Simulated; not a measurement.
# Rh5Sr2B4, r2SCAN: a self-consistent calculation at fixed positions

Program: an electronic-structure code (development build), plane waves with its own PAW datasets. The cell is a slab in vacuum. It was generated, and needn't be a real material.

## Input

Lengths are in Å, energies in eV and positions fractional. Keys for the starting density, mixing and convergence are left out.

```yaml
crystal:
  lattice:
    - [5.712278, 0.0, 0.0]
    - [-1.230696, 6.364889, 0.0]
    - [0.0, 0.0, 20.63612209]
  atoms:
    - { symbol: Rh, position: [0.855537, 0.241754, 0.58810091] }
    - { symbol: Rh, position: [0.700019, 0.404822, 0.47389879] }
    - { symbol: Rh, position: [0.782415, 0.81054, 0.5258514] }
    - { symbol: Rh, position: [0.588773, 0.955297, 0.42251345] }
    - { symbol: Rh, position: [0.073049, 0.961783, 0.42481788] }
    - { symbol: Sr, position: [0.353906, 0.066835, 0.56087362] }
    - { symbol: Sr, position: [0.213525, 0.570027, 0.49585157] }
    - { symbol: B, position: [0.367681, 0.228566, 0.4118991] }
    - { symbol: B, position: [0.867322, 0.145192, 0.48849862] }
    - { symbol: B, position: [0.773711, 0.693332, 0.43351751] }
    - { symbol: B, position: [0.689291, 0.50247, 0.57907613] }
kpoints:
  mp_grid: { grid: [3, 3, 1], shift: [0.0, 0.5, 0.0] }
magnetization:
  spin_polarized: false
scf:
  occupations: { method: gaussian, width: 0.0333 }
  lower_state_search: "off"
hamiltonian:
  pseudopotentials: { kind: paw }
  xc: r2scan
efield:
  axis: 3
  dipole_correction: true
  amplitude: 0.005
basis:
  ecutwfc: 500
```

## Result

- Free energy: -39808.6619 eV per cell, -3618.9693 eV per atom (its zero depends on the PAW datasets)
- Energy extrapolated to zero smearing: -39808.6584 eV per cell
- Valence electrons: 117
- k-points at the start of the run: 5
- Spin: not polarised

Electrons near each atom are the smooth valence density's integral over a sphere (radii in Å: Rh 1.40, Sr 1.40, B 1.15). The spheres may overlap, only waves up to 11 Å⁻¹ are summed, and the values aren't ionic charges.

| Atom | Electrons |
|---|---|
| Rh 1 | 16.32 |
| Rh 2 | 16.53 |
| Rh 3 | 16.44 |
| Rh 4 | 16.24 |
| Rh 5 | 16.30 |
| Sr 6 | 8.05 |
| Sr 7 | 8.07 |
| B 8 | 2.33 |
| B 9 | 2.83 |
| B 10 | 2.94 |
| B 11 | 2.53 |

Long-wave Fourier components of the smooth valence density, as its integral over the cell times exp(-iG·r), in electrons:

| h k l | d, Å | Re | Im |
|---|---|---|---|
| 0 0 1 | 20.636 | -107 | -4.93 |
| 0 0 2 | 10.318 | 80.1 | 8.98 |
| 0 0 3 | 6.879 | -45.0 | -11.4 |
| 0 1 0 | 6.365 | 21.7 | -3.67 |
| 0 1 1 | 6.082 | -9.53 | -6.50 |
| 0 1 -1 | 6.082 | -26.6 | 10.4 |
| 1 0 0 | 5.608 | 4.90 | 32.9 |
| 0 1 2 | 5.417 | -5.37 | 16.2 |
| 0 1 -2 | 5.417 | 22.0 | -11.3 |
| 1 0 1 | 5.412 | -8.58 | -26.3 |
| 1 0 -1 | 5.412 | 0.24 | -34.6 |
| 0 0 4 | 5.159 | 11.9 | 11.6 |
| 1 0 2 | 4.928 | 9.20 | 17.2 |
| 1 0 -2 | 4.928 | -4.67 | 30.9 |

This state isn't known to be the ground state.
